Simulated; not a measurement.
# B2Co3Zr, r2SCAN: a self-consistent calculation at fixed positions

Program: an electronic-structure code (development build), plane waves with its own PAW datasets. The cell is a known structure type with other elements put in, then strained and with its atoms displaced. It was generated, and needn't be a real material.

## Input

Lengths are in Å, energies in eV and positions fractional. Keys for the starting density, mixing and convergence are left out.

```yaml
crystal:
  lattice:
    - [2.410299, 4.1247, -0.001142]
    - [-2.410681, 4.12492, -0.065054]
    - [0.04009, -0.023973, 2.958929]
  atoms:
    - { symbol: B, position: [0.401022, 0.291441, 0.99088] }
    - { symbol: B, position: [0.599333, 0.73521, 0.002557] }
    - { symbol: Co, position: [0.569074, 0.503492, 0.511149] }
    - { symbol: Co, position: [0.501412, 0.96806, 0.52703] }
    - { symbol: Co, position: [0.982402, 0.49097, 0.528638] }
    - { symbol: Zr, position: [0.003767, 0.970928, 0.047596] }
kpoints:
  mp_grid: { grid: [4, 4, 6], shift: [0.0, 0.0, 0.0] }
magnetization:
  spin_polarized: false
scf:
  occupations: { method: fermi_dirac, width: 0.011 }
  lower_state_search: "off"
hamiltonian:
  pseudopotentials: { kind: paw }
  xc: r2scan
basis:
  ecutwfc: 500
```

## Result

- Free energy: -19902.0469 eV per cell, -3317.0078 eV per atom (its zero depends on the PAW datasets)
- Energy extrapolated to zero smearing: -19902.0464 eV per cell
- Valence electrons: 69
- k-points at the start of the run: 52
- Spin: not polarised

Electrons near each atom are the smooth valence density's integral over a sphere (radii in Å: B 1.15, Co 1.39, Zr 1.40). The spheres may overlap, only waves up to 11 Å⁻¹ are summed, and the values aren't ionic charges.

| Atom | Electrons |
|---|---|
| B 1 | 2.99 |
| B 2 | 4.06 |
| Co 3 | 18.41 |
| Co 4 | 18.51 |
| Co 5 | 17.72 |
| Zr 6 | 10.21 |

Long-wave Fourier components of the smooth valence density, as its integral over the cell times exp(-iG·r), in electrons:

| h k l | d, Å | Re | Im |
|---|---|---|---|
| 1 0 0 | 4.162 | -8.39 | 7.62 |
| 0 1 0 | 4.161 | -7.44 | 3.97 |
| 1 1 0 | 4.124 | -9.21 | -10.1 |
| 0 0 1 | 2.958 | -29.0 | 3.65 |
| 0 1 -1 | 2.447 | 15.2 | 1.24 |
| 1 0 1 | 2.428 | 12.3 | -8.03 |
| 1 1 -1 | 2.422 | 13.7 | 14.0 |
| 1 -1 0 | 2.410 | -6.25 | -3.41 |
| 1 0 -1 | 2.394 | 13.3 | -4.08 |
| 2 1 0 | 2.389 | -0.89 | 8.07 |
| 1 2 0 | 2.388 | -3.49 | 4.43 |
| 1 1 1 | 2.385 | 15.9 | 5.03 |
| 0 1 1 | 2.376 | 14.8 | -3.15 |
| 2 0 0 | 2.081 | 29.7 | -5.81 |

This state isn't known to be the ground state.
